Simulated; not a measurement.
# F10Cl4Mn2Ba2ReO6Mg, PBEsol: a self-consistent calculation at fixed positions

Program: an electronic-structure code (development build), plane waves with its own PAW datasets. The cell is a stack of two films. It was generated, and needn't be a real material.

## Input

Lengths are in Å, energies in eV and positions fractional. Keys for the starting density, mixing and convergence are left out.

```yaml
crystal:
  lattice:
    - [5.98412, -0.033475, 0.024533]
    - [-2.63077, -4.973629, 0.017038]
    - [0.053231, -0.073135, 13.023231]
  atoms:
    - { symbol: F, position: [0.419263, 0.716107, 0.091794] }
    - { symbol: F, position: [0.730978, 0.492001, 0.391269] }
    - { symbol: F, position: [0.800674, 0.586416, 0.13545] }
    - { symbol: F, position: [0.031631, 0.192297, 0.014852] }
    - { symbol: F, position: [0.294646, 0.621587, 0.346928] }
    - { symbol: F, position: [0.105035, 0.082645, 0.453117] }
    - { symbol: Cl, position: [0.700276, 0.190288, 0.087697] }
    - { symbol: Cl, position: [0.152336, 0.864574, 0.092719] }
    - { symbol: Cl, position: [0.422557, 0.017213, 0.397212] }
    - { symbol: Cl, position: [0.960683, 0.298336, 0.386744] }
    - { symbol: Mn, position: [0.516075, 0.565489, 0.243673] }
    - { symbol: Mn, position: [0.842735, 0.726217, 0.552844] }
    - { symbol: F, position: [0.764112, 0.041474, 0.26956] }
    - { symbol: F, position: [0.695722, 0.000225, 0.525251] }
    - { symbol: F, position: [0.376209, 0.212559, 0.215941] }
    - { symbol: F, position: [0.032632, 0.526783, 0.572847] }
    - { symbol: Ba, position: [0.13729, 0.615783, 0.747179] }
    - { symbol: Ba, position: [0.480618, 0.276829, 0.906276] }
    - { symbol: Re, position: [0.527897, 0.263859, 0.650107] }
    - { symbol: O, position: [0.640652, 0.086485, 0.729698] }
    - { symbol: O, position: [0.628715, 0.606904, 0.739925] }
    - { symbol: O, position: [0.96809, 0.757378, 0.909557] }
    - { symbol: O, position: [0.990121, 0.28461, 0.908769] }
    - { symbol: O, position: [0.462533, 0.765, 0.908021] }
    - { symbol: O, position: [0.175125, 0.122221, 0.7305] }
    - { symbol: Mg, position: [0.843483, 0.968589, 0.814752] }
kpoints:
  mp_grid: { grid: [4, 4, 2], shift: [0.5, 0.0, 0.0] }
magnetization:
  spin_polarized: false
scf:
  occupations: { method: gaussian, width: 0.0476 }
  lower_state_search: "off"
hamiltonian:
  pseudopotentials: { kind: paw }
  xc: pbesol
basis:
  ecutwfc: 420
```

## Result

- Free energy: -47697.6906 eV per cell, -1834.5266 eV per atom (its zero depends on the PAW datasets)
- Energy extrapolated to zero smearing: -47697.6655 eV per cell
- Valence electrons: 209
- k-points at the start of the run: 16
- Spin: not polarised

Electrons near each atom are the smooth valence density's integral over a sphere (radii in Å: F 0.96, Cl 1.28, Mn 1.40, Ba 1.40, Re 1.40, O 0.95, Mg 1.40). The spheres may overlap, only waves up to 11 Å⁻¹ are summed, and the values aren't ionic charges.

| Atom | Electrons |
|---|---|
| F 1 | 6.52 |
| F 2 | 6.56 |
| F 3 | 6.56 |
| F 4 | 6.58 |
| F 5 | 6.60 |
| F 6 | 6.56 |
| Cl 7 | 6.01 |
| Cl 8 | 5.93 |
| Cl 9 | 5.97 |
| Cl 10 | 6.00 |
| Mn 11 | 14.32 |
| Mn 12 | 14.11 |
| F 13 | 6.55 |
| F 14 | 6.59 |
| F 15 | 6.62 |
| F 16 | 6.68 |
| Ba 17 | 7.46 |
| Ba 18 | 7.40 |
| Re 19 | 13.70 |
| O 20 | 5.74 |
| O 21 | 5.52 |
| O 22 | 5.40 |
| O 23 | 5.52 |
| O 24 | 5.35 |
| O 25 | 5.55 |
| Mg 26 | 9.74 |

Long-wave Fourier components of the smooth valence density, as its integral over the cell times exp(-iG·r), in electrons:

| h k l | d, Å | Re | Im |
|---|---|---|---|
| 0 0 1 | 13.022 | -7.29 | 5.68 |
| 0 0 2 | 6.511 | -8.78 | -1.27 |
| 1 0 0 | 5.305 | -7.02 | 23.0 |
| 0 1 0 | 4.988 | -1.22 | -0.59 |
| 1 -1 0 | 4.953 | 12.0 | -3.75 |
| 1 0 1 | 4.934 | -9.45 | 3.83 |
| 1 0 -1 | 4.892 | 3.56 | -26.6 |
| 0 1 1 | 4.676 | 6.88 | 12.0 |
| 0 1 -1 | 4.641 | -0.03 | -13.1 |
| 1 -1 1 | 4.631 | 9.37 | 9.65 |
| 1 -1 -1 | 4.629 | -7.43 | 14.7 |
| 0 0 3 | 4.341 | -4.40 | 1.75 |
| 1 0 2 | 4.138 | 38.4 | 11.7 |
| 1 0 -2 | 4.088 | 23.4 | -7.00 |

This state isn't known to be the ground state.
